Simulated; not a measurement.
# Tl4Pb2Hf2S8, a composed functional: a self-consistent calculation at fixed positions

Program: an electronic-structure code (development build), plane waves with its own PAW datasets. The cell is a slab in vacuum. It was generated, and needn't be a real material.

## Input

Lengths are in Å, energies in eV and positions fractional. Keys for the starting density, mixing and convergence are left out.

```yaml
crystal:
  lattice:
    - [6.77064, 0.0, 0.0]
    - [2.57043, -8.453629, 0.0]
    - [0.0, 0.0, 18.606096]
  atoms:
    - { symbol: Tl, position: [0.920132, 0.057272, 0.369538] }
    - { symbol: Tl, position: [0.805028, 0.285454, 0.16707] }
    - { symbol: Tl, position: [0.356644, 0.144531, 0.260173] }
    - { symbol: Tl, position: [0.280448, 0.412833, 0.074983] }
    - { symbol: Pb, position: [0.983833, 0.533094, 0.361643] }
    - { symbol: Pb, position: [0.390511, 0.661887, 0.270348] }
    - { symbol: Hf, position: [0.81634, 0.833452, 0.152033] }
    - { symbol: Hf, position: [0.321829, 0.920016, 0.079549] }
    - { symbol: S, position: [0.097862, 0.935042, 0.199648] }
    - { symbol: S, position: [0.54469, 0.655671, 0.11269] }
    - { symbol: S, position: [0.019453, 0.797372, 0.038416] }
    - { symbol: S, position: [0.572878, 0.032697, 0.104575] }
    - { symbol: S, position: [0.700624, 0.855313, 0.291711] }
    - { symbol: S, position: [0.08715, 0.524106, 0.213716] }
    - { symbol: S, position: [0.626435, 0.382994, 0.351426] }
    - { symbol: S, position: [0.026785, 0.15495, 0.022588] }
kpoints:
  mp_grid: { grid: [3, 2, 1], shift: [0.0, 0.0, 0.0] }
magnetization:
  spin_polarized: false
scf:
  occupations: { method: methfessel_paxton, width: 0.16 }
  lower_state_search: "off"
hamiltonian:
  pseudopotentials: { kind: paw }
  xc: { exchange: { rpw86: 0.86, b88: 0.14 }, correlation: pbe }
basis:
  ecutwfc: 420
```

## Result

- Free energy: -108957.7359 eV per cell, -6809.8585 eV per atom (its zero depends on the PAW datasets)
- Energy extrapolated to zero smearing: -108957.7350 eV per cell
- Valence electrons: 180
- k-points at the start of the run: 4
- Spin: not polarised

Electrons near each atom are the smooth valence density's integral over a sphere (radii in Å: Tl 1.40, Pb 1.40, Hf 1.40, S 1.32). The spheres may overlap, only waves up to 11 Å⁻¹ are summed, and the values aren't ionic charges.

| Atom | Electrons |
|---|---|
| Tl 1 | 11.12 |
| Tl 2 | 11.13 |
| Tl 3 | 11.14 |
| Tl 4 | 11.12 |
| Pb 5 | 11.78 |
| Pb 6 | 11.82 |
| Hf 7 | 24.05 |
| Hf 8 | 23.98 |
| S 9 | 5.38 |
| S 10 | 5.31 |
| S 11 | 5.28 |
| S 12 | 5.73 |
| S 13 | 5.23 |
| S 14 | 5.21 |
| S 15 | 5.09 |
| S 16 | 5.13 |

Long-wave Fourier components of the smooth valence density, as its integral over the cell times exp(-iG·r), in electrons:

| h k l | d, Å | Re | Im |
|---|---|---|---|
| 0 0 1 | 18.606 | 53.9 | -127 |
| 0 0 2 | 9.303 | -24.6 | -47.0 |
| 0 1 0 | 8.454 | 25.9 | 22.7 |
| 0 1 1 | 7.697 | 41.7 | 2.55 |
| 0 1 -1 | 7.697 | 7.25 | 30.5 |
| 1 0 0 | 6.478 | 10.5 | -4.47 |
| 0 1 2 | 6.256 | 28.9 | -30.3 |
| 0 1 -2 | 6.256 | -14.3 | 22.1 |
| 0 0 3 | 6.202 | 0.08 | -36.8 |
| 1 0 1 | 6.118 | -3.63 | -21.7 |
| 1 0 -1 | 6.118 | -12.5 | -11.8 |
| 1 1 0 | 6.064 | -4.39 | 0.93 |
| 1 1 1 | 5.765 | -0.32 | -0.38 |
| 1 1 -1 | 5.765 | -10.0 | -11.0 |

This state isn't known to be the ground state.
